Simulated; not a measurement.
# Li15FeO8, PBE: a self-consistent calculation at fixed positions

Program: an electronic-structure code (development build), plane waves with its own PAW datasets. The cell is a crystal's, with a point defect. It was generated, and needn't be a real material.

## Input

Lengths are in Å, energies in eV and positions fractional. Keys for the starting density, mixing and convergence are left out.

```yaml
crystal:
  lattice:
    - [-0.113131, 4.682151, 4.687237]
    - [4.658534, -0.111932, 4.686038]
    - [4.682546, 4.704964, -0.135944]
  atoms:
    - { symbol: Li, position: [0.129044, 0.126991, 0.127306] }
    - { symbol: Li, position: [0.133863, 0.130443, 0.620902] }
    - { symbol: Li, position: [0.115398, 0.642044, 0.117238] }
    - { symbol: Li, position: [0.122813, 0.66702, 0.613811] }
    - { symbol: Fe, position: [0.600298, 0.135775, 0.132088] }
    - { symbol: Li, position: [0.634504, 0.121213, 0.641442] }
    - { symbol: Li, position: [0.620531, 0.629728, 0.116226] }
    - { symbol: Li, position: [0.608372, 0.633868, 0.635721] }
    - { symbol: Li, position: [0.382764, 0.404135, 0.36402] }
    - { symbol: Li, position: [0.390542, 0.372361, 0.872296] }
    - { symbol: Li, position: [0.390863, 0.884438, 0.366753] }
    - { symbol: Li, position: [0.372934, 0.870687, 0.861822] }
    - { symbol: Li, position: [0.883691, 0.387205, 0.360457] }
    - { symbol: Li, position: [0.879039, 0.368858, 0.876806] }
    - { symbol: Li, position: [0.889394, 0.861337, 0.37114] }
    - { symbol: Li, position: [0.889865, 0.84551, 0.890825] }
    - { symbol: O, position: [0.003949, 0.990937, 0.004665] }
    - { symbol: O, position: [0.997632, 0.003671, 0.489983] }
    - { symbol: O, position: [0.997198, 0.487502, 0.018074] }
    - { symbol: O, position: [0.995558, 0.517312, 0.498952] }
    - { symbol: O, position: [0.491928, 0.999554, 0.00169] }
    - { symbol: O, position: [0.491471, 0.999203, 0.5159] }
    - { symbol: O, position: [0.507208, 0.48561, 0.005741] }
    - { symbol: O, position: [0.508323, 0.505441, 0.4962] }
kpoints:
  mp_grid: { grid: [3, 3, 3], shift: [0.0, 0.0, 0.0] }
magnetization:
  spin_polarized: false
scf:
  occupations: { method: methfessel_paxton, width: 0.1375 }
  lower_state_search: "off"
hamiltonian:
  pseudopotentials: { kind: paw }
  xc: pbe
total_charge: -1
basis:
  ecutwfc: 420
```

## Result

- Free energy: -12100.4299 eV per cell, -504.1846 eV per atom (its zero depends on the PAW datasets)
- Energy extrapolated to zero smearing: -12100.4177 eV per cell
- Valence electrons: 110
- k-points at the start of the run: 14
- Spin: not polarised

Electrons near each atom are the smooth valence density's integral over a sphere (radii in Å: Li 1.40, Fe 1.40, O 0.95). The spheres may overlap, only waves up to 11 Å⁻¹ are summed, and the values aren't ionic charges.

| Atom | Electrons |
|---|---|
| Li 1 | 3.64 |
| Li 2 | 3.39 |
| Li 3 | 3.63 |
| Li 4 | 3.55 |
| Fe 5 | 16.15 |
| Li 6 | 3.46 |
| Li 7 | 3.55 |
| Li 8 | 3.58 |
| Li 9 | 3.62 |
| Li 10 | 3.67 |
| Li 11 | 3.74 |
| Li 12 | 3.61 |
| Li 13 | 3.63 |
| Li 14 | 3.50 |
| Li 15 | 3.77 |
| Li 16 | 3.50 |
| O 17 | 5.68 |
| O 18 | 5.69 |
| O 19 | 5.69 |
| O 20 | 5.67 |
| O 21 | 5.70 |
| O 22 | 5.68 |
| O 23 | 5.72 |
| O 24 | 5.68 |

Long-wave Fourier components of the smooth valence density, as its integral over the cell times exp(-iG·r), in electrons:

| h k l | d, Å | Re | Im |
|---|---|---|---|
| 0 0 1 | 5.546 | 8.60 | -10.2 |
| 1 0 0 | 5.512 | -9.85 | 6.70 |
| 0 1 0 | 5.509 | 7.85 | -7.59 |
| 1 1 1 | 5.339 | 7.87 | 8.99 |
| 1 1 0 | 4.752 | -0.67 | 10.6 |
| 1 0 1 | 4.747 | -1.44 | 9.79 |
| 0 1 1 | 4.725 | -1.91 | -11.8 |
| 0 1 -1 | 3.408 | 10.2 | -3.00 |
| 1 0 -1 | 3.401 | -10.0 | -0.40 |
| 1 -1 0 | 3.382 | -9.99 | -5.58 |
| 1 1 2 | 3.317 | 10.2 | 1.99 |
| 2 1 1 | 3.311 | -9.92 | -3.51 |
| 1 2 1 | 3.302 | 10.3 | 0.17 |
| 1 1 -1 | 2.905 | -8.08 | 5.72 |

This state isn't known to be the ground state.
